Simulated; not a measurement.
# Sr2AlBr, r2SCAN: a self-consistent calculation at fixed positions

Program: an electronic-structure code (development build), plane waves with its own PAW datasets. The cell is a known structure type with other elements put in, then strained and with its atoms displaced. It was generated, and needn't be a real material.

## Input

Lengths are in Å, energies in eV and positions fractional. Keys for the starting density, mixing and convergence are left out.

```yaml
crystal:
  lattice:
    - [3.952749, -0.043174, 0.017146]
    - [-2.013765, 3.510724, -0.026293]
    - [0.056665, -2.363965, 7.404433]
  atoms:
    - { symbol: Sr, position: [0.23721, 0.45789, 0.690871] }
    - { symbol: Sr, position: [0.754172, 0.526874, 0.314799] }
    - { symbol: Al, position: [0.489001, 0.994465, 0.499346] }
    - { symbol: Br, position: [0.985656, 0.006455, 0.007193] }
kpoints:
  mp_grid: { grid: [5, 5, 3], shift: [0.0, 0.0, 0.0] }
magnetization:
  spin_polarized: false
scf:
  occupations: { method: gaussian, width: 0.1561 }
  lower_state_search: "off"
hamiltonian:
  pseudopotentials: { kind: paw }
  xc: r2scan
basis:
  ecutwfc: 500
```

## Result

- Free energy: -10442.8824 eV per cell, -2610.7206 eV per atom (its zero depends on the PAW datasets)
- Energy extrapolated to zero smearing: -10442.8625 eV per cell
- Valence electrons: 30
- k-points at the start of the run: 38
- Spin: not polarised

Electrons near each atom are the smooth valence density's integral over a sphere (radii in Å: Sr 1.40, Al 1.40, Br 1.40). The spheres may overlap, only waves up to 11 Å⁻¹ are summed, and the values aren't ionic charges.

| Atom | Electrons |
|---|---|
| Sr 1 | 8.29 |
| Sr 2 | 8.31 |
| Al 3 | 2.48 |
| Br 4 | 6.15 |

Long-wave Fourier components of the smooth valence density, as its integral over the cell times exp(-iG·r), in electrons:

| h k l | d, Å | Re | Im |
|---|---|---|---|
| 0 0 1 | 7.392 | -2.88 | -0.17 |
| 0 0 2 | 3.696 | -3.04 | -0.07 |
| 0 1 -1 | 3.451 | 4.62 | 0.12 |
| 1 -1 0 | 3.423 | 4.45 | 0.39 |
| 1 0 0 | 3.369 | 3.26 | 0.27 |
| 1 -1 1 | 3.324 | -5.88 | 0.73 |
| 0 1 0 | 3.318 | -5.88 | -0.60 |
| 1 0 -1 | 3.255 | -5.55 | 0.07 |
| 0 1 -2 | 2.966 | 11.0 | 0.79 |
| 1 -1 -1 | 2.926 | 10.8 | 0.49 |
| 1 0 1 | 2.906 | 11.2 | 0.24 |
| 1 -1 2 | 2.750 | 6.79 | -0.17 |
| 0 1 1 | 2.729 | 6.63 | -0.08 |
| 1 0 -2 | 2.699 | 7.27 | 0.74 |

This state isn't known to be the ground state.
